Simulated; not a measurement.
# Au2Rb2Te2, PBE: a self-consistent calculation at fixed positions

Program: an electronic-structure code (development build), plane waves with its own PAW datasets. The cell is a known structure type with other elements put in, at an estimated volume. It was generated, and needn't be a real material.

## Input

Lengths are in Å, energies in eV and positions fractional. Keys for the starting density, mixing and convergence are left out.

```yaml
crystal:
  lattice:
    - [2.410436, 4.174994, 0.0]
    - [-2.410436, 4.174994, 0.0]
    - [0.0, 0.0, 10.110758]
  atoms:
    - { symbol: Au, position: [0.3333, 0.3334, 0.25] }
    - { symbol: Au, position: [0.6666, 0.6667, 0.75] }
    - { symbol: Rb, position: [0.0, 0.0, 0.0] }
    - { symbol: Rb, position: [0.0, 0.0, 0.5] }
    - { symbol: Te, position: [0.3333, 0.3334, 0.75] }
    - { symbol: Te, position: [0.6666, 0.6667, 0.25] }
kpoints:
  mp_grid: { grid: [4, 4, 2], shift: [0.0, 0.0, 0.5] }
magnetization:
  spin_polarized: false
scf:
  occupations: { method: fermi_dirac }
  lower_state_search: "off"
hamiltonian:
  pseudopotentials: { kind: paw }
  xc: pbe
basis:
  ecutwfc: 420
```

## Result

- Free energy: -46797.1937 eV per cell, -7799.5323 eV per atom (its zero depends on the PAW datasets)
- Energy extrapolated to zero smearing: -46797.1769 eV per cell
- Valence electrons: 88
- k-points at the start of the run: 7
- Spin: not polarised

Electrons near each atom are the smooth valence density's integral over a sphere (radii in Å: Au 1.40, Rb 1.40, Te 1.40). The spheres may overlap, only waves up to 11 Å⁻¹ are summed, and the values aren't ionic charges.

| Atom | Electrons |
|---|---|
| Au 1 | 17.81 |
| Au 2 | 17.81 |
| Rb 3 | 7.46 |
| Rb 4 | 7.46 |
| Te 5 | 14.12 |
| Te 6 | 14.12 |

Long-wave Fourier components of the smooth valence density, as the integral over the cell of the density times exp(-iG·r), in electrons:

| h k l | d, Å | Re | Im |
|---|---|---|---|
| 0 0 2 | 5.055 | -44.6 | 0.00 |
| 0 1 0 | 4.175 | -15.0 | 0.01 |
| 1 0 0 | 4.175 | -15.0 | -0.01 |
| 1 1 0 | 4.175 | -15.0 | 0.00 |
| 0 1 1 | 3.859 | -4.69 | 0.00 |
| 0 1 -1 | 3.859 | 4.69 | 0.00 |
| 1 0 1 | 3.859 | -4.69 | 0.00 |
| 1 0 -1 | 3.859 | 4.69 | 0.00 |
| 1 1 1 | 3.859 | 4.69 | 0.00 |
| 1 1 -1 | 3.859 | -4.69 | 0.00 |
| 0 1 2 | 3.219 | 31.4 | -0.01 |
| 0 1 -2 | 3.219 | 31.4 | -0.01 |
| 1 0 2 | 3.219 | 31.4 | 0.01 |
| 1 0 -2 | 3.219 | 31.4 | 0.01 |

This state isn't known to be the ground state.
